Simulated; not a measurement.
# Sn8Co8, r2SCAN: a self-consistent calculation at fixed positions

Program: an electronic-structure code (development build), plane waves with its own PAW datasets. The cell is a known structure type with other elements put in, at an estimated volume. It was generated, and needn't be a real material.

## Input

Lengths are in Å, energies in eV and positions fractional. Keys for the starting density, mixing and convergence are left out.

```yaml
crystal:
  lattice:
    - [4.491447, 3.631382, 0.0]
    - [4.491447, -3.631382, 0.0]
    - [0.0, 0.0, -9.002006]
  atoms:
    - { symbol: Sn, position: [0.614, 0.906, 0.75] }
    - { symbol: Sn, position: [0.386, 0.094, 0.25] }
    - { symbol: Sn, position: [0.906, 0.614, 0.25] }
    - { symbol: Sn, position: [0.094, 0.386, 0.75] }
    - { symbol: Sn, position: [0.689, 0.311, 0.882] }
    - { symbol: Sn, position: [0.311, 0.689, 0.382] }
    - { symbol: Sn, position: [0.311, 0.689, 0.118] }
    - { symbol: Sn, position: [0.689, 0.311, 0.618] }
    - { symbol: Co, position: [0.3, 0.3, 0.0] }
    - { symbol: Co, position: [0.7, 0.7, 0.5] }
    - { symbol: Co, position: [0.7, 0.7, 0.0] }
    - { symbol: Co, position: [0.3, 0.3, 0.5] }
    - { symbol: Co, position: [0.0, 0.0, 0.0] }
    - { symbol: Co, position: [0.0, 0.0, 0.5] }
    - { symbol: Co, position: [0.212, 0.788, 0.75] }
    - { symbol: Co, position: [0.788, 0.212, 0.25] }
kpoints:
  mp_grid: { grid: [3, 3, 2], shift: [0.0, 0.0, 0.5] }
magnetization:
  spin_polarized: false
scf:
  occupations: { method: fermi_dirac }
  lower_state_search: "off"
hamiltonian:
  pseudopotentials: { kind: paw }
  xc: r2scan
basis:
  ecutwfc: 500
```

## Result

- Free energy: -89341.9802 eV per cell, -5583.8738 eV per atom (its zero depends on the PAW datasets)
- Energy extrapolated to zero smearing: -89341.6040 eV per cell
- Valence electrons: 248
- k-points at the start of the run: 4
- Spin: not polarised

Electrons near each atom are the smooth valence density's integral over a sphere (radii in Å: Sn 1.40, Co 1.39). The spheres may overlap, only waves up to 11 Å⁻¹ are summed, and the values aren't ionic charges.

| Atom | Electrons |
|---|---|
| Sn 1 | 12.43 |
| Sn 2 | 12.43 |
| Sn 3 | 12.43 |
| Sn 4 | 12.43 |
| Sn 5 | 12.75 |
| Sn 6 | 12.75 |
| Sn 7 | 12.75 |
| Sn 8 | 12.75 |
| Co 9 | 16.66 |
| Co 10 | 16.66 |
| Co 11 | 16.66 |
| Co 12 | 16.66 |
| Co 13 | 16.50 |
| Co 14 | 16.50 |
| Co 15 | 16.28 |
| Co 16 | 16.28 |

Long-wave Fourier components of the smooth valence density, as its integral over the cell times exp(-iG·r), in electrons:

| h k l | d, Å | Re | Im |
|---|---|---|---|
| 0 1 0 | 5.648 | 3.44 | 0.00 |
| 1 0 0 | 5.648 | 3.44 | 0.00 |
| 0 1 1 | 4.784 | 0.56 | 0.00 |
| 0 1 -1 | 4.784 | -0.56 | 0.00 |
| 1 0 1 | 4.784 | -0.56 | 0.00 |
| 1 0 -1 | 4.784 | 0.56 | 0.00 |
| 0 0 2 | 4.501 | 20.3 | 0.00 |
| 1 1 0 | 4.491 | 11.6 | 0.00 |
| 1 -1 0 | 3.631 | 21.2 | 0.00 |
| 0 1 2 | 3.520 | 1.27 | 0.00 |
| 0 1 -2 | 3.520 | 1.27 | 0.00 |
| 1 0 2 | 3.520 | 1.27 | 0.00 |
| 1 0 -2 | 3.520 | 1.27 | 0.00 |
| 1 -1 1 | 3.368 | -5.53 | 0.00 |

This state isn't known to be the ground state.
